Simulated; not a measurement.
# Co2P2, PBEsol: a self-consistent calculation at fixed positions

Program: an electronic-structure code (development build), plane waves with its own PAW datasets. The cell is a known structure type with other elements put in, at an estimated volume. It was generated, and needn't be a real material.

## Input

Lengths are in Å, energies in eV and positions fractional. Keys for the starting density, mixing and convergence are left out.

```yaml
crystal:
  lattice:
    - [3.57756581, 0.0, 0.0]
    - [0.0, 3.57756581, 0.0]
    - [0.0, 0.0, 4.52078258]
  atoms:
    - { symbol: Co, position: [0.0, 0.5, 0.2385] }
    - { symbol: Co, position: [0.5, 0.0, 0.7615] }
    - { symbol: P, position: [0.0, 0.0, 0.0] }
    - { symbol: P, position: [0.5, 0.5, 0.0] }
kpoints:
  mp_grid: { grid: [5, 5, 4], shift: [0.0, 0.0, 0.5] }
magnetization:
  spin_polarized: false
scf:
  occupations: { method: fermi_dirac, width: 0.0309 }
  lower_state_search: "off"
hamiltonian:
  pseudopotentials: { kind: paw }
  xc: pbesol
basis:
  ecutwfc: 420
```

## Result

- Free energy: -11665.7181 eV per cell, -2916.4295 eV per atom (its zero depends on the PAW datasets)
- Energy extrapolated to zero smearing: -11665.7176 eV per cell
- Valence electrons: 44
- k-points at the start of the run: 12
- Spin: not polarised

Electrons near each atom are the smooth valence density's integral over a sphere (radii in Å: Co 1.39, P 1.39). The spheres may overlap, only waves up to 11 Å⁻¹ are summed, and the values aren't ionic charges.

| Atom | Electrons |
|---|---|
| Co 1 | 17.55 |
| Co 2 | 17.55 |
| P 3 | 5.73 |
| P 4 | 5.73 |

Long-wave Fourier components of the smooth valence density, as its integral over the cell times exp(-iG·r), in electrons:

| h k l | d, Å | Re | Im |
|---|---|---|---|
| 0 0 1 | 4.521 | 8.54 | 0.00 |
| 0 1 1 | 2.805 | 0.00 | 24.3 |
| 0 1 -1 | 2.805 | 0.00 | -24.3 |
| 1 0 1 | 2.805 | 0.00 | -24.3 |
| 1 0 -1 | 2.805 | 0.00 | 24.3 |
| 1 1 0 | 2.530 | -20.6 | 0.00 |
| 1 -1 0 | 2.530 | -20.6 | 0.00 |
| 0 0 2 | 2.260 | -19.6 | 0.00 |
| 1 1 1 | 2.208 | -0.48 | 0.00 |
| 1 1 -1 | 2.208 | -0.48 | 0.00 |
| 1 -1 1 | 2.208 | -0.48 | 0.00 |
| 1 -1 -1 | 2.208 | -0.48 | 0.00 |
| 0 1 2 | 1.911 | 0.00 | 3.07 |
| 0 1 -2 | 1.911 | 0.00 | -3.07 |

This state isn't known to be the ground state.
